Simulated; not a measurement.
# CsIO3, PBE: a self-consistent calculation at fixed positions

Program: an electronic-structure code (development build), plane waves with its own PAW datasets. The cell matches entry 1010900 of the Crystallography Open Database, at 0.993 times its volume per atom.

## Input

Lengths are in Å, energies in eV and positions fractional. Keys for the starting density, mixing and convergence are left out.

```yaml
crystal:
  lattice:
    - [4.651734, 0.0, 0.0]
    - [0.0, 4.651734, 0.0]
    - [0.0, 0.0, 4.651734]
  atoms:
    - { symbol: Cs, position: [0.0, 0.0, 0.0] }
    - { symbol: I, position: [0.5, 0.5, 0.5] }
    - { symbol: O, position: [0.0, 0.0, 0.5] }
    - { symbol: O, position: [0.5, 0.0, 0.0] }
    - { symbol: O, position: [0.0, 0.5, 0.0] }
kpoints:
  mp_grid: { grid: [4, 4, 4], shift: [0.5, 0.5, 0.5] }
magnetization:
  spin_polarized: false
scf:
  occupations: { method: fermi_dirac, width: 0.0672 }
  lower_state_search: "off"
hamiltonian:
  pseudopotentials: { kind: paw }
  xc: pbe
basis:
  ecutwfc: 420
```

## Result

- Free energy: -14873.7648 eV per cell, -2974.7530 eV per atom (its zero depends on the PAW datasets)
- Energy extrapolated to zero smearing: -14873.7090 eV per cell
- Valence electrons: 44
- k-points at the start of the run: 4
- Spin: not polarised

Electrons near each atom are the smooth valence density's integral over a sphere (radii in Å: Cs 1.40, I 1.40, O 0.95). The spheres may overlap, only waves up to 11 Å⁻¹ are summed, and the values aren't ionic charges.

| Atom | Electrons |
|---|---|
| Cs 1 | 6.74 |
| I 2 | 14.71 |
| O 3 | 5.36 |
| O 4 | 5.36 |
| O 5 | 5.36 |

Long-wave Fourier components of the smooth valence density, as its integral over the cell times exp(-iG·r), in electrons:

| h k l | d, Å | Re | Im |
|---|---|---|---|
| 0 0 1 | 4.652 | -2.51 | 0.00 |
| 0 1 0 | 4.652 | -2.51 | 0.00 |
| 1 0 0 | 4.652 | -2.51 | 0.00 |
| 0 1 1 | 3.289 | 9.47 | 0.00 |
| 0 1 -1 | 3.289 | 9.47 | 0.00 |
| 1 0 1 | 3.289 | 9.47 | 0.00 |
| 1 0 -1 | 3.289 | 9.47 | 0.00 |
| 1 1 0 | 3.289 | 9.47 | 0.00 |
| 1 -1 0 | 3.289 | 9.47 | 0.00 |
| 1 1 1 | 2.686 | -18.9 | 0.00 |
| 1 1 -1 | 2.686 | -18.9 | 0.00 |
| 1 -1 1 | 2.686 | -18.9 | 0.00 |
| 1 -1 -1 | 2.686 | -18.9 | 0.00 |
| 0 0 2 | 2.326 | 19.7 | 0.00 |

This state isn't known to be the ground state.
